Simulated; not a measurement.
# ReF6Rb2, r2SCAN: a self-consistent calculation at fixed positions

Program: an electronic-structure code (development build), plane waves with its own PAW datasets. The cell matches entry 2242481 of the Crystallography Open Database, at 1.032 times its volume per atom.

## Input

Lengths are in Å, energies in eV and positions fractional. Keys for the starting density, mixing and convergence are left out.

```yaml
crystal:
  lattice:
    - [6.05628979, 0.0, 0.0]
    - [-3.02814489, 5.24489693, 0.0]
    - [0.0, 0.0, 4.76784006]
  atoms:
    - { symbol: Re, position: [0.0, 0.0, 0.0] }
    - { symbol: F, position: [0.3151, 0.1576, 0.2231] }
    - { symbol: F, position: [0.8424, 0.1575, 0.2231] }
    - { symbol: F, position: [0.8425, 0.6849, 0.2231] }
    - { symbol: F, position: [0.1576, 0.3151, 0.7769] }
    - { symbol: F, position: [0.1575, 0.8424, 0.7769] }
    - { symbol: F, position: [0.6849, 0.8425, 0.7769] }
    - { symbol: Rb, position: [0.3333, 0.6667, 0.2971] }
    - { symbol: Rb, position: [0.6667, 0.3333, 0.7029] }
kpoints:
  mp_grid: { grid: [4, 4, 4], shift: [0.0, 0.0, 0.5] }
magnetization:
  spin_polarized: false
scf:
  occupations: { method: fermi_dirac, width: 0.018 }
  lower_state_search: "off"
hamiltonian:
  pseudopotentials: { kind: paw }
  xc: r2scan
basis:
  ecutwfc: 500
```

## Result

- Free energy: -22301.0167 eV per cell, -2477.8907 eV per atom (its zero depends on the PAW datasets)
- Energy extrapolated to zero smearing: -22300.9953 eV per cell
- Valence electrons: 75
- k-points at the start of the run: 20
- Spin: not polarised

Electrons near each atom are the smooth valence density's integral over a sphere (radii in Å: Re 1.40, F 0.96, Rb 1.40). The spheres may overlap, only waves up to 11 Å⁻¹ are summed, and the values aren't ionic charges.

| Atom | Electrons |
|---|---|
| Re 1 | 14.08 |
| F 2 | 6.75 |
| F 3 | 6.75 |
| F 4 | 6.75 |
| F 5 | 6.75 |
| F 6 | 6.75 |
| F 7 | 6.75 |
| Rb 8 | 7.45 |
| Rb 9 | 7.45 |

Long-wave Fourier components of the smooth valence density, as its integral over the cell times exp(-iG·r), in electrons:

| h k l | d, Å | Re | Im |
|---|---|---|---|
| 1 -1 0 | 5.245 | 14.2 | 0.00 |
| 0 1 0 | 5.245 | 14.3 | 0.00 |
| 1 0 0 | 5.245 | 14.3 | 0.00 |
| 0 0 1 | 4.768 | 14.0 | 0.00 |
| 1 -1 1 | 3.528 | 11.6 | 0.00 |
| 1 -1 -1 | 3.528 | 12.6 | 0.00 |
| 0 1 1 | 3.528 | 11.6 | 0.00 |
| 0 1 -1 | 3.528 | 12.6 | 0.00 |
| 1 0 1 | 3.528 | 12.6 | 0.00 |
| 1 0 -1 | 3.528 | 11.6 | 0.00 |
| 1 -2 0 | 3.028 | 5.86 | 0.01 |
| 2 -1 0 | 3.028 | 5.86 | -0.01 |
| 1 1 0 | 3.028 | 5.86 | 0.01 |
| 2 -2 0 | 2.622 | -11.5 | 0.00 |

This state isn't known to be the ground state.
